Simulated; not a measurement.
# TiF3Ba, a composed functional: a self-consistent calculation at fixed positions

Program: an electronic-structure code (development build), plane waves with its own PAW datasets. The cell is a known structure type with other elements put in, at an estimated volume. It was generated, and needn't be a real material.

## Input

Lengths are in Å, energies in eV and positions fractional. Keys for the starting density, mixing and convergence are left out.

```yaml
crystal:
  lattice:
    - [4.08991161, 0.0, 0.0]
    - [0.0, 4.08991161, 0.0]
    - [0.0, 0.0, 4.12423717]
  atoms:
    - { symbol: Ti, position: [0.5, 0.5, 0.51] }
    - { symbol: F, position: [0.5, 0.0, 0.479] }
    - { symbol: F, position: [0.0, 0.5, 0.479] }
    - { symbol: F, position: [0.5, 0.5, 0.978] }
    - { symbol: Ba, position: [0.0, 0.0, 0.0] }
kpoints:
  mp_grid: { grid: [5, 5, 5], shift: [0.0, 0.0, 0.5] }
magnetization:
  spin_polarized: false
scf:
  occupations: { method: fermi_dirac }
  lower_state_search: "off"
hamiltonian:
  pseudopotentials: { kind: paw }
  xc: { exchange: { slater: 0.47, rpbe: 0.53 }, correlation: vwn5 }
basis:
  ecutwfc: 420
```

## Result

- Free energy: -10827.1413 eV per cell, -2165.4283 eV per atom (its zero depends on the PAW datasets)
- Energy extrapolated to zero smearing: -10827.0361 eV per cell
- Valence electrons: 43
- k-points at the start of the run: 18
- Spin: not polarised

Electrons near each atom are the smooth valence density's integral over a sphere (radii in Å: Ti 1.40, F 0.96, Ba 1.40). The spheres may overlap, only waves up to 11 Å⁻¹ are summed, and the values aren't ionic charges.

| Atom | Electrons |
|---|---|
| Ti 1 | 11.64 |
| F 2 | 6.77 |
| F 3 | 6.77 |
| F 4 | 6.78 |
| Ba 5 | 7.49 |

Long-wave Fourier components of the smooth valence density, as its integral over the cell times exp(-iG·r), in electrons:

| h k l | d, Å | Re | Im |
|---|---|---|---|
| 0 0 1 | 4.124 | -9.72 | -0.20 |
| 0 1 0 | 4.090 | -9.77 | 0.00 |
| 1 0 0 | 4.090 | -9.77 | 0.00 |
| 0 1 1 | 2.904 | 5.18 | -1.21 |
| 0 1 -1 | 2.904 | 5.18 | 1.21 |
| 1 0 1 | 2.904 | 5.18 | -1.21 |
| 1 0 -1 | 2.904 | 5.18 | 1.21 |
| 1 1 0 | 2.892 | 5.10 | 0.00 |
| 1 -1 0 | 2.892 | 5.10 | 0.00 |
| 1 1 1 | 2.368 | 9.84 | 2.28 |
| 1 1 -1 | 2.368 | 9.84 | -2.28 |
| 1 -1 1 | 2.368 | 9.84 | 2.28 |
| 1 -1 -1 | 2.368 | 9.84 | -2.28 |
| 0 0 2 | 2.062 | 18.2 | 2.64 |

This state isn't known to be the ground state.
